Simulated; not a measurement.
# BeK4Ti2, a composed functional: a self-consistent calculation at fixed positions

Program: an electronic-structure code (development build), plane waves with its own PAW datasets. The cell is a known structure type with other elements put in, at an estimated volume. It was generated, and needn't be a real material.

## Input

Lengths are in Å, energies in eV and positions fractional. Keys for the starting density, mixing and convergence are left out.

```yaml
crystal:
  lattice:
    - [2.801007, 4.851486, 0.0]
    - [-2.801007, 4.851486, 0.0]
    - [0.0, -3.234321, 8.480877]
  atoms:
    - { symbol: Be, position: [0.0, 0.0, 0.0] }
    - { symbol: K, position: [0.37615, 0.37615, 0.12845] }
    - { symbol: K, position: [0.62385, 0.62385, 0.87155] }
    - { symbol: Ti, position: [0.07985, 0.07985, 0.23955] }
    - { symbol: Ti, position: [0.92015, 0.92015, 0.76045] }
    - { symbol: K, position: [0.20833, 0.20833, 0.62499] }
    - { symbol: K, position: [0.79167, 0.79167, 0.37501] }
kpoints:
  mp_grid: { grid: [3, 3, 1], shift: [0, 0, 0] }
magnetization:
  spin_polarized: false
scf:
  occupations: { method: gaussian, width: 0.1269 }
hamiltonian:
  pseudopotentials: { kind: paw }
  xc:
    exchange: pbe
    correlation: pbe
    exx: { coeff: 0.273, omega: 0.212 }
basis:
  ecutwfc: 420
```

## Result

The hybrid ran on the mesh above. Its free energy and density were then corrected to a 4×4×2 mesh, by adding the change that a PBE run showed between the two meshes.

- Free energy: -11234.2718 eV per cell, -1604.8960 eV per atom (its zero depends on the PAW datasets)
- Valence electrons: 62
- k-points at the start of the run: 4
- Spin: not polarised

Electrons near each atom are the smooth valence density's integral over a sphere (radii in Å: Be 1.31, K 1.40, Ti 1.40). The spheres may overlap, only waves up to 11 Å⁻¹ are summed, and the values aren't ionic charges.

| Atom | Electrons |
|---|---|
| Be 1 | 2.39 |
| K 2 | 7.88 |
| K 3 | 7.88 |
| Ti 4 | 10.72 |
| Ti 5 | 10.72 |
| K 6 | 7.89 |
| K 7 | 7.89 |

Long-wave Fourier components of the smooth valence density, as its integral over the cell times exp(-iG·r), in electrons:

| h k l | d, Å | Re | Im |
|---|---|---|---|
| 0 0 1 | 8.481 | 3.22 | 0.00 |
| 1 0 0 | 4.766 | 11.9 | 0.00 |
| 1 1 -1 | 4.766 | 11.9 | 0.00 |
| 0 1 0 | 4.766 | 11.9 | 0.00 |
| 1 1 0 | 4.533 | 0.22 | 0.00 |
| 0 1 -1 | 4.533 | 0.23 | 0.00 |
| 1 0 -1 | 4.533 | 0.23 | 0.00 |
| 0 0 2 | 4.240 | -16.6 | 0.00 |
| 0 1 1 | 3.857 | -12.0 | 0.00 |
| 1 0 1 | 3.857 | -12.0 | 0.00 |
| 1 1 -2 | 3.857 | -12.0 | 0.00 |
| 0 1 -2 | 3.511 | 7.34 | 0.00 |
| 1 0 -2 | 3.511 | 7.34 | 0.00 |
| 1 1 1 | 3.511 | 7.25 | 0.00 |

This state isn't known to be the ground state.
